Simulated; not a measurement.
# Ag5Zn8P3, PBE: a self-consistent calculation at fixed positions

Program: an electronic-structure code (development build), plane waves with its own PAW datasets. The cell is a stack of two films. It was generated, and needn't be a real material.

## Input

Lengths are in Å, energies in eV and positions fractional. Keys for the starting density, mixing and convergence are left out.

```yaml
crystal:
  lattice:
    - [3.112495, 0.005121, -0.001896]
    - [0.005121, 3.104825, 0.009576]
    - [-0.015494, 0.078255, 25.300919]
  atoms:
    - { symbol: Ag, position: [0.077763, 0.410023, 0.08971] }
    - { symbol: Ag, position: [0.056686, 0.36845, 0.218515] }
    - { symbol: Ag, position: [0.073579, 0.406973, 0.344183] }
    - { symbol: Ag, position: [0.067673, 0.374483, 0.473843] }
    - { symbol: Ag, position: [0.081606, 0.387774, 0.596883] }
    - { symbol: Zn, position: [0.576456, 0.910014, 0.02993] }
    - { symbol: Zn, position: [0.582334, 0.916011, 0.158438] }
    - { symbol: Zn, position: [0.547755, 0.897534, 0.282978] }
    - { symbol: Zn, position: [0.563497, 0.868963, 0.408207] }
    - { symbol: Zn, position: [0.579472, 0.895152, 0.536558] }
    - { symbol: P, position: [0.836595, 0.002539, 0.660763] }
    - { symbol: P, position: [0.825477, 0.01662, 0.781932] }
    - { symbol: P, position: [0.846459, 0.014231, 0.901536] }
    - { symbol: Zn, position: [0.322927, 0.507385, 0.72151] }
    - { symbol: Zn, position: [0.334642, 0.503233, 0.840674] }
    - { symbol: Zn, position: [0.32934, 0.524723, 0.959395] }
kpoints:
  mp_grid: { grid: [6, 6, 1], shift: [0.5, 0.0, 0.0] }
magnetization:
  spin_polarized: false
scf:
  occupations: { method: fermi_dirac }
  lower_state_search: "off"
hamiltonian:
  pseudopotentials: { kind: paw }
  xc: pbe
basis:
  ecutwfc: 420
```

## Result

- Free energy: -66768.6842 eV per cell, -4173.0428 eV per atom (its zero depends on the PAW datasets)
- Energy extrapolated to zero smearing: -66768.5873 eV per cell
- Valence electrons: 206
- k-points at the start of the run: 18
- Spin: not polarised

Electrons near each atom are the smooth valence density's integral over a sphere (radii in Å: Ag 1.40, Zn 1.40, P 1.39). The spheres may overlap, only waves up to 11 Å⁻¹ are summed, and the values aren't ionic charges.

| Atom | Electrons |
|---|---|
| Ag 1 | 18.13 |
| Ag 2 | 18.17 |
| Ag 3 | 18.16 |
| Ag 4 | 18.14 |
| Ag 5 | 18.43 |
| Zn 6 | 11.38 |
| Zn 7 | 11.33 |
| Zn 8 | 11.37 |
| Zn 9 | 11.31 |
| Zn 10 | 11.38 |
| P 11 | 4.68 |
| P 12 | 4.39 |
| P 13 | 4.38 |
| Zn 14 | 11.31 |
| Zn 15 | 11.36 |
| Zn 16 | 11.38 |

Long-wave Fourier components of the smooth valence density, as its integral over the cell times exp(-iG·r), in electrons:

| h k l | d, Å | Re | Im |
|---|---|---|---|
| 0 0 1 | 25.300 | -12.6 | -27.6 |
| 0 0 2 | 12.650 | 7.93 | -8.56 |
| 0 0 3 | 8.434 | -4.46 | 0.43 |
| 0 0 4 | 6.325 | 0.87 | -10.8 |
| 0 0 5 | 5.060 | 2.21 | -0.02 |
| 0 0 6 | 4.217 | -3.91 | -5.39 |
| 0 0 7 | 3.614 | -1.90 | -6.41 |
| 0 0 8 | 3.163 | -5.53 | 40.8 |
| 1 0 0 | 3.112 | 10.1 | -27.6 |
| 0 1 0 | 3.105 | -35.2 | -14.0 |
| 1 0 -1 | 3.090 | -26.0 | 8.23 |
| 1 0 1 | 3.089 | -6.48 | -13.5 |
| 0 1 1 | 3.084 | -4.51 | -1.26 |
| 0 1 -1 | 3.079 | 4.34 | 18.7 |

This state isn't known to be the ground state.
